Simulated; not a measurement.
# BiSb, r2SCAN: a self-consistent calculation at fixed positions

Program: an electronic-structure code (development build), plane waves with its own PAW datasets. The cell is a known structure type with other elements put in, at an estimated volume. It was generated, and needn't be a real material.

## Input

Lengths are in Å, energies in eV and positions fractional. Keys for the starting density, mixing and convergence are left out.

```yaml
crystal:
  lattice:
    - [0.0, 3.10787, 3.10787]
    - [3.10787, 0.0, 3.10787]
    - [3.10787, 3.10787, 0.0]
  atoms:
    - { symbol: Bi, position: [0.0, 0.0, 0.0] }
    - { symbol: Sb, position: [0.5, 0.5, 0.5] }
kpoints:
  mp_grid: { grid: [5, 5, 5], shift: [0.0, 0.0, 0.0] }
magnetization:
  spin_polarized: false
scf:
  occupations: { method: fermi_dirac, width: 0.0107 }
  lower_state_search: "off"
hamiltonian:
  pseudopotentials: { kind: paw }
  xc: r2scan
basis:
  ecutwfc: 500
```

## Result

- Free energy: -18910.0066 eV per cell, -9455.0033 eV per atom (its zero depends on the PAW datasets)
- Energy extrapolated to zero smearing: -18910.0063 eV per cell
- Valence electrons: 30
- k-points at the start of the run: 10
- Spin: not polarised

Electrons near each atom are the smooth valence density's integral over a sphere (radii in Å: Bi 1.40, Sb 1.40). The spheres may overlap, only waves up to 11 Å⁻¹ are summed, and the values aren't ionic charges.

| Atom | Electrons |
|---|---|
| Bi 1 | 12.80 |
| Sb 2 | 13.11 |

Long-wave Fourier components of the smooth valence density, as its integral over the cell times exp(-iG·r), in electrons:

| h k l | d, Å | Re | Im |
|---|---|---|---|
| 0 0 1 | 3.589 | -0.82 | 0.00 |
| 0 1 0 | 3.589 | -0.82 | 0.00 |
| 1 0 0 | 3.589 | -0.82 | 0.00 |
| 1 1 1 | 3.589 | -0.82 | 0.00 |
| 0 1 1 | 3.108 | 17.3 | 0.00 |
| 1 0 1 | 3.108 | 17.3 | 0.00 |
| 1 1 0 | 3.108 | 17.3 | 0.00 |
| 1 2 1 | 2.198 | 11.7 | 0.00 |
| 2 1 1 | 2.198 | 11.7 | 0.00 |
| 0 1 -1 | 2.198 | 11.7 | 0.00 |
| 1 0 -1 | 2.198 | 11.7 | 0.00 |
| 1 1 2 | 2.198 | 11.7 | 0.00 |
| 1 -1 0 | 2.198 | 11.7 | 0.00 |
| 0 1 2 | 1.874 | -1.51 | 0.00 |

This state isn't known to be the ground state.
